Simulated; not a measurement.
# O2F6, PBE: a self-consistent calculation at fixed positions

Program: an electronic-structure code (development build), plane waves with its own PAW datasets. The cell is a known structure type with other elements put in, then strained and with its atoms displaced. It was generated, and needn't be a real material.

## Input

Lengths are in Å, energies in eV and positions fractional. Keys for the starting density, mixing and convergence are left out.

```yaml
crystal:
  lattice:
    - [0.016106, 3.74097, 3.809681]
    - [3.78026, 0.015432, 3.810356]
    - [3.793564, 3.754949, 0.002127]
  atoms:
    - { symbol: O, position: [6.8e-05, 0.002389, 0.997518] }
    - { symbol: O, position: [0.501939, 0.507157, 0.496358] }
    - { symbol: F, position: [0.720337, 0.272865, 0.280641] }
    - { symbol: F, position: [0.270523, 0.727554, 0.275082] }
    - { symbol: F, position: [0.284627, 0.718696, 0.717578] }
    - { symbol: F, position: [0.721491, 0.28195, 0.7232] }
    - { symbol: F, position: [0.279553, 0.264821, 0.730467] }
    - { symbol: F, position: [0.725861, 0.731778, 0.271544] }
kpoints:
  mp_grid: { grid: [4, 4, 4], shift: [0.5, 0.5, 0.5] }
magnetization:
  spin_polarized: false
scf:
  occupations: { method: fermi_dirac }
  lower_state_search: "off"
hamiltonian:
  pseudopotentials: { kind: paw }
  xc: pbe
basis:
  ecutwfc: 420
```

## Result

- Free energy: -5957.5973 eV per cell, -744.6997 eV per atom (its zero depends on the PAW datasets)
- Energy extrapolated to zero smearing: -5957.4835 eV per cell
- Valence electrons: 54
- k-points at the start of the run: 32
- Spin: not polarised

Electrons near each atom are the smooth valence density's integral over a sphere (radii in Å: O 0.95, F 0.96). The spheres may overlap, only waves up to 11 Å⁻¹ are summed, and the values aren't ionic charges.

| Atom | Electrons |
|---|---|
| O 1 | 4.97 |
| O 2 | 5.25 |
| F 3 | 6.44 |
| F 4 | 6.45 |
| F 5 | 6.47 |
| F 6 | 6.45 |
| F 7 | 6.42 |
| F 8 | 6.44 |

Long-wave Fourier components of the smooth valence density, as its integral over the cell times exp(-iG·r), in electrons:

| h k l | d, Å | Re | Im |
|---|---|---|---|
| 1 1 1 | 4.373 | -5.43 | 0.13 |
| 0 0 1 | 4.370 | -5.84 | -0.06 |
| 0 1 0 | 4.349 | -5.27 | 0.12 |
| 1 0 0 | 4.348 | -6.25 | 0.08 |
| 1 1 0 | 3.809 | 21.1 | -0.18 |
| 0 1 1 | 3.779 | 21.5 | -0.68 |
| 1 0 1 | 3.740 | 21.2 | -0.61 |
| 1 2 1 | 2.684 | -1.83 | -1.01 |
| 1 0 -1 | 2.682 | -1.45 | 0.30 |
| 2 1 1 | 2.669 | -1.75 | -0.12 |
| 1 1 2 | 2.669 | -1.55 | -0.42 |
| 0 1 -1 | 2.668 | -1.86 | 0.01 |
| 1 -1 0 | 2.648 | -1.48 | -0.23 |
| 2 2 1 | 2.294 | 1.39 | 0.12 |

This state isn't known to be the ground state.
